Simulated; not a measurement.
# Lu2P2O8, r2SCAN: a self-consistent calculation at fixed positions

Program: an electronic-structure code (development build), plane waves with its own PAW datasets. The cell is disordered. It was generated, and needn't be a real material.

## Input

Lengths are in Å, energies in eV and positions fractional. Keys for the starting density, mixing and convergence are left out.

```yaml
crystal:
  lattice:
    - [5.987061, 0.832104, 0.389415]
    - [0.18373, 5.414988, -0.426857]
    - [-1.187846, 0.102372, 4.753185]
  atoms:
    - { symbol: Lu, position: [0.480828, 0.079249, 0.23717] }
    - { symbol: Lu, position: [0.849892, 0.514499, 0.275974] }
    - { symbol: P, position: [0.289587, 0.609515, 0.158305] }
    - { symbol: P, position: [0.029231, 0.981222, 0.289097] }
    - { symbol: O, position: [0.849656, 0.144558, 0.606837] }
    - { symbol: O, position: [0.063872, 0.202444, 0.927026] }
    - { symbol: O, position: [0.747904, 0.925154, 0.806989] }
    - { symbol: O, position: [0.311754, 0.748304, 0.770559] }
    - { symbol: O, position: [0.647782, 0.621319, 0.757274] }
    - { symbol: O, position: [0.648984, 0.265505, 0.841402] }
    - { symbol: O, position: [0.185686, 0.222937, 0.593835] }
    - { symbol: O, position: [0.398593, 0.434429, 0.624627] }
kpoints:
  mp_grid: { grid: [3, 4, 4], shift: [0.0, 0.5, 0.0] }
magnetization:
  spin_polarized: false
scf:
  occupations: { method: fermi_dirac }
  lower_state_search: "off"
hamiltonian:
  pseudopotentials: { kind: paw }
  xc: r2scan
basis:
  ecutwfc: 500
```

## Result

- Free energy: -35529.2338 eV per cell, -2960.7695 eV per atom (its zero depends on the PAW datasets)
- Energy extrapolated to zero smearing: -35529.1278 eV per cell
- Valence electrons: 108
- k-points at the start of the run: 24
- Spin: not polarised

Electrons near each atom are the smooth valence density's integral over a sphere (radii in Å: Lu 1.40, P 1.39, O 0.95). The spheres may overlap, only waves up to 11 Å⁻¹ are summed, and the values aren't ionic charges.

| Atom | Electrons |
|---|---|
| Lu 1 | 22.59 |
| Lu 2 | 22.60 |
| P 3 | 4.29 |
| P 4 | 4.37 |
| O 5 | 5.46 |
| O 6 | 5.39 |
| O 7 | 5.37 |
| O 8 | 5.37 |
| O 9 | 5.37 |
| O 10 | 5.40 |
| O 11 | 5.42 |
| O 12 | 5.34 |

Long-wave Fourier components of the smooth valence density, as its integral over the cell times exp(-iG·r), in electrons:

| h k l | d, Å | Re | Im |
|---|---|---|---|
| 1 0 0 | 5.891 | -8.76 | 14.0 |
| 0 1 0 | 5.357 | -0.54 | -16.4 |
| 0 0 1 | 4.822 | -2.43 | -15.0 |
| 1 1 0 | 4.314 | -17.7 | -9.45 |
| 1 0 -1 | 4.079 | -9.52 | -0.36 |
| 1 -1 0 | 3.686 | -13.8 | -13.0 |
| 0 1 -1 | 3.650 | 8.81 | 1.50 |
| 0 1 1 | 3.522 | 1.63 | 4.06 |
| 1 1 -1 | 3.487 | 5.31 | -31.9 |
| 1 0 1 | 3.460 | 3.11 | 1.55 |
| 1 -1 -1 | 3.048 | 26.2 | -26.2 |
| 1 1 1 | 2.998 | -4.30 | 31.4 |
| 2 0 0 | 2.945 | 1.39 | 17.0 |
| 1 -1 1 | 2.822 | -34.3 | 26.4 |

This state isn't known to be the ground state.
